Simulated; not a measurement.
# Ca2Ni2Ge2H2, PBE: a self-consistent calculation at fixed positions

Program: an electronic-structure code (development build), plane waves with its own PAW datasets. The cell is strained, with displaced atoms. It was generated, and needn't be a real material.

## Input

Lengths are in Å, energies in eV and positions fractional. Keys for the starting density, mixing and convergence are left out.

```yaml
crystal:
  lattice:
    - [4.04925, 0.092611, -0.053054]
    - [0.092611, 3.849211, -0.053835]
    - [-0.102933, -0.104449, 7.997666]
  atoms:
    - { symbol: Ca, position: [0.26451, 0.290022, 0.154575] }
    - { symbol: Ca, position: [0.72046, 0.773312, 0.851344] }
    - { symbol: Ni, position: [0.716071, 0.206282, 0.504972] }
    - { symbol: Ni, position: [0.245682, 0.742565, 0.523188] }
    - { symbol: Ge, position: [0.226432, 0.276794, 0.651232] }
    - { symbol: Ge, position: [0.767602, 0.686198, 0.349595] }
    - { symbol: H, position: [0.737473, 0.211116, 0.995944] }
    - { symbol: H, position: [0.256636, 0.767527, 0.998851] }
kpoints:
  mp_grid: { grid: [5, 5, 3], shift: [0.0, 0.5, 0.0] }
magnetization:
  spin_polarized: false
scf:
  occupations: { method: fermi_dirac }
  lower_state_search: "off"
hamiltonian:
  pseudopotentials: { kind: paw }
  xc: pbe
basis:
  ecutwfc: 420
```

## Result

- Free energy: -23938.3327 eV per cell, -2992.2916 eV per atom (its zero depends on the PAW datasets)
- Energy extrapolated to zero smearing: -23938.2891 eV per cell
- Valence electrons: 86
- k-points at the start of the run: 38
- Spin: not polarised

Electrons near each atom are the smooth valence density's integral over a sphere (radii in Å: Ca 1.40, Ni 1.38, Ge 1.40, H 0.66). The spheres may overlap, only waves up to 11 Å⁻¹ are summed, and the values aren't ionic charges.

| Atom | Electrons |
|---|---|
| Ca 1 | 8.44 |
| Ca 2 | 8.49 |
| Ni 3 | 17.89 |
| Ni 4 | 18.04 |
| Ge 5 | 13.43 |
| Ge 6 | 13.17 |
| H 7 | 0.67 |
| H 8 | 0.66 |

Long-wave Fourier components of the smooth valence density, as its integral over the cell times exp(-iG·r), in electrons:

| h k l | d, Å | Re | Im |
|---|---|---|---|
| 0 0 1 | 7.994 | -37.3 | 2.92 |
| 1 0 0 | 4.045 | -1.98 | -0.36 |
| 0 0 2 | 3.997 | 19.9 | -5.07 |
| 0 1 0 | 3.845 | -3.13 | 0.01 |
| 1 0 -1 | 3.646 | -8.52 | 0.45 |
| 1 0 1 | 3.573 | 8.42 | 0.08 |
| 0 1 -1 | 3.501 | -4.37 | -3.72 |
| 0 1 1 | 3.430 | 4.61 | 4.19 |
| 1 0 -2 | 2.879 | 28.0 | 1.45 |
| 1 1 0 | 2.854 | -2.35 | 6.47 |
| 1 0 2 | 2.808 | -33.2 | -0.06 |
| 0 1 -2 | 2.808 | 28.7 | 0.57 |
| 0 1 2 | 2.736 | -18.0 | 0.49 |
| 1 -1 0 | 2.724 | -0.75 | 1.99 |

This state isn't known to be the ground state.
